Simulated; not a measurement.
# TbNd2NiH5, PBE: a self-consistent calculation at fixed positions

Program: an electronic-structure code (development build), plane waves with its own PAW datasets. The cell is a known structure type with other elements put in, at an estimated volume. It was generated, and needn't be a real material.

## Input

Lengths are in Å, energies in eV and positions fractional. Keys for the starting density, mixing and convergence are left out.

```yaml
crystal:
  lattice:
    - [0.0, 5.75796496, 0.0]
    - [3.71666382, 0.0, 0.0]
    - [1.85833191, 2.87898248, -5.65361954]
  atoms:
    - { symbol: Tb, position: [0.0, 0.0, 0.0], spin: 6.0 }
    - { symbol: Nd, position: [0.7023, 0.2023, 0.5954], spin: 3.0 }
    - { symbol: Nd, position: [0.2977, 0.7977, 0.4046], spin: 3.0 }
    - { symbol: Ni, position: [0.5, 0.5, 0.0], spin: 2.0 }
    - { symbol: H, position: [0.112, 0.356, 0.288], spin: 0.0 }
    - { symbol: H, position: [0.6, 0.356, 0.288], spin: 0.0 }
    - { symbol: H, position: [0.888, 0.644, 0.712], spin: 0.0 }
    - { symbol: H, position: [0.4, 0.644, 0.712], spin: 0.0 }
    - { symbol: H, position: [0.5, 0.0, 0.0], spin: 0.0 }
kpoints:
  mp_grid: { grid: [4, 5, 3], shift: [0.0, 0.0, 0.5] }
magnetization:
  spin_polarized: true
scf:
  occupations: { method: methfessel_paxton, width: 0.2544 }
hamiltonian:
  pseudopotentials: { kind: paw }
  xc: pbe
basis:
  ecutwfc: 420
```

## Result

- Free energy: -30527.1014 eV per cell, -3391.9002 eV per atom (its zero depends on the PAW datasets)
- Energy extrapolated to zero smearing: -30527.1057 eV per cell
- Valence electrons: 70
- k-points at the start of the run: 31
- Spin: collinear
- Total spin moment of the cell: about 13.6 μB

Electrons near each atom are the smooth valence density's integral over a sphere (radii in Å: Tb 1.40, Nd 1.40, Ni 1.38, H 0.66). The spheres may overlap, only waves up to 11 Å⁻¹ are summed, and the values aren't ionic charges. The spin moments are the program's own, from other spheres that don't overlap.

| Atom | Electrons | Spin moment, μB |
|---|---|---|
| Tb 1 | 16.67 | 5.77 |
| Nd 2 | 11.66 | 3.09 |
| Nd 3 | 11.66 | 3.09 |
| Ni 4 | 17.57 | -0.10 |
| H 5 | 0.64 | 0.00 |
| H 6 | 0.64 | 0.00 |
| H 7 | 0.64 | 0.00 |
| H 8 | 0.64 | 0.00 |
| H 9 | 0.68 | 0.00 |

Long-wave Fourier components of the smooth valence density, as its integral over the cell times exp(-iG·r), in electrons:

| h k l | d, Å | Re | Im |
|---|---|---|---|
| 0 0 1 | 5.654 | 14.3 | 0.00 |
| 1 0 0 | 5.131 | -7.93 | 0.00 |
| 1 0 1 | 5.131 | -7.93 | 0.00 |
| 0 1 0 | 3.531 | 1.79 | 0.00 |
| 0 1 1 | 3.531 | 1.79 | 0.00 |
| 1 0 2 | 3.154 | 8.28 | 0.00 |
| 1 0 -1 | 3.154 | 8.28 | 0.00 |
| 1 1 1 | 3.123 | 11.5 | 0.00 |
| 1 -1 0 | 3.123 | 11.5 | 0.00 |
| 2 0 1 | 2.879 | 35.0 | 0.00 |
| 0 0 2 | 2.827 | 26.9 | 0.00 |
| 1 1 0 | 2.733 | 32.6 | 0.00 |
| 1 1 2 | 2.733 | 32.7 | 0.00 |
| 1 -1 1 | 2.733 | 32.6 | 0.00 |

This state isn't known to be the ground state. An open f shell has many self-consistent states, and a run often ends in a higher one.
